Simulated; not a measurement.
# Tm8Ge16, a composed functional: a self-consistent calculation at fixed positions

Program: an electronic-structure code (development build), plane waves with its own PAW datasets. The cell is strained, with displaced atoms. It was generated, and needn't be a real material.

## Input

Lengths are in Å, energies in eV and positions fractional. Keys for the starting density, mixing and convergence are left out.

```yaml
crystal:
  lattice:
    - [8.00501, 0.117722, 0.316782]
    - [1.885511, -7.841037, -0.051392]
    - [3.696549, -0.069422, -7.214073]
  atoms:
    - { symbol: Tm, position: [0.369681, 0.789108, 0.377871] }
    - { symbol: Tm, position: [0.118602, 0.787477, 0.883249] }
    - { symbol: Tm, position: [0.856506, 0.781719, 0.374785] }
    - { symbol: Tm, position: [0.607499, 0.802885, 0.87836] }
    - { symbol: Tm, position: [0.377288, 0.213197, 0.123544] }
    - { symbol: Tm, position: [0.143694, 0.203205, 0.617768] }
    - { symbol: Tm, position: [0.87844, 0.217843, 0.130107] }
    - { symbol: Tm, position: [0.634464, 0.202423, 0.622803] }
    - { symbol: Ge, position: [0.187639, 0.505368, 0.381101] }
    - { symbol: Ge, position: [0.685498, 0.517179, 0.359044] }
    - { symbol: Ge, position: [0.440323, 0.507639, 0.86348] }
    - { symbol: Ge, position: [0.937221, 0.503165, 0.865297] }
    - { symbol: Ge, position: [0.064193, 0.497381, 0.118619] }
    - { symbol: Ge, position: [0.569107, 0.48608, 0.129385] }
    - { symbol: Ge, position: [0.31742, 0.495355, 0.62171] }
    - { symbol: Ge, position: [0.816541, 0.493072, 0.615739] }
    - { symbol: Ge, position: [0.046322, 0.10304, 0.366873] }
    - { symbol: Ge, position: [0.525909, 0.106481, 0.373665] }
    - { symbol: Ge, position: [0.278812, 0.102118, 0.870987] }
    - { symbol: Ge, position: [0.786246, 0.110155, 0.87294] }
    - { symbol: Ge, position: [0.205695, 0.900975, 0.122912] }
    - { symbol: Ge, position: [0.712981, 0.903208, 0.130058] }
    - { symbol: Ge, position: [0.455215, 0.89537, 0.624071] }
    - { symbol: Ge, position: [0.958751, 0.904667, 0.629645] }
kpoints:
  mp_grid: { grid: [3, 3, 3], shift: [0.0, 0.0, 0.5] }
magnetization:
  spin_polarized: false
scf:
  occupations: { method: fermi_dirac }
  lower_state_search: "off"
hamiltonian:
  pseudopotentials: { kind: paw }
  xc:
    exchange: { pbe: { weight: 1.0, kappa: 0.607, mu: 0.2112 } }
    correlation: pbe
basis:
  ecutwfc: 420
```

## Result

- Free energy: -171764.0433 eV per cell, -7156.8351 eV per atom (its zero depends on the PAW datasets)
- Energy extrapolated to zero smearing: -171762.6216 eV per cell
- Valence electrons: 408
- k-points at the start of the run: 14
- Spin: not polarised

Electrons near each atom are the smooth valence density's integral over a sphere (radii in Å: Tm 1.40, Ge 1.40). The spheres may overlap, only waves up to 11 Å⁻¹ are summed, and the values aren't ionic charges.

| Atom | Electrons |
|---|---|
| Tm 1 | 21.05 |
| Tm 2 | 21.05 |
| Tm 3 | 21.04 |
| Tm 4 | 21.00 |
| Tm 5 | 21.04 |
| Tm 6 | 21.08 |
| Tm 7 | 21.03 |
| Tm 8 | 21.04 |
| Ge 9 | 12.94 |
| Ge 10 | 13.01 |
| Ge 11 | 12.91 |
| Ge 12 | 12.91 |
| Ge 13 | 12.93 |
| Ge 14 | 12.94 |
| Ge 15 | 12.98 |
| Ge 16 | 12.92 |
| Ge 17 | 13.24 |
| Ge 18 | 13.22 |
| Ge 19 | 13.25 |
| Ge 20 | 13.19 |
| Ge 21 | 13.25 |
| Ge 22 | 13.22 |
| Ge 23 | 13.25 |
| Ge 24 | 13.15 |

Long-wave Fourier components of the smooth valence density, as the integral over the cell of the density times exp(-iG·r), in electrons:

| h k l | d, Å | Re | Im |
|---|---|---|---|
| 0 1 0 | 7.865 | 22.6 | -1.25 |
| 0 0 1 | 7.352 | -1.41 | -2.21 |
| 1 0 0 | 7.142 | -2.41 | -2.21 |
| 1 0 1 | 6.649 | 6.12 | 0.18 |
| 1 1 0 | 5.860 | -3.00 | -3.30 |
| 1 1 1 | 5.678 | 1.14 | 3.77 |
| 0 1 1 | 5.459 | 0.50 | 2.51 |
| 0 1 -1 | 5.286 | 1.04 | -3.27 |
| 1 -1 0 | 4.855 | -1.12 | -1.06 |
| 1 -1 1 | 4.635 | -6.59 | -5.07 |
| 1 0 -1 | 4.319 | -0.37 | 1.39 |
| 1 0 2 | 3.996 | 2.51 | -8.32 |
| 1 1 -1 | 3.946 | 6.21 | -0.35 |
| 0 2 0 | 3.932 | -12.8 | -2.25 |

This state isn't known to be the ground state. Spin polarisation was switched off, and a magnetic state may lie much lower.
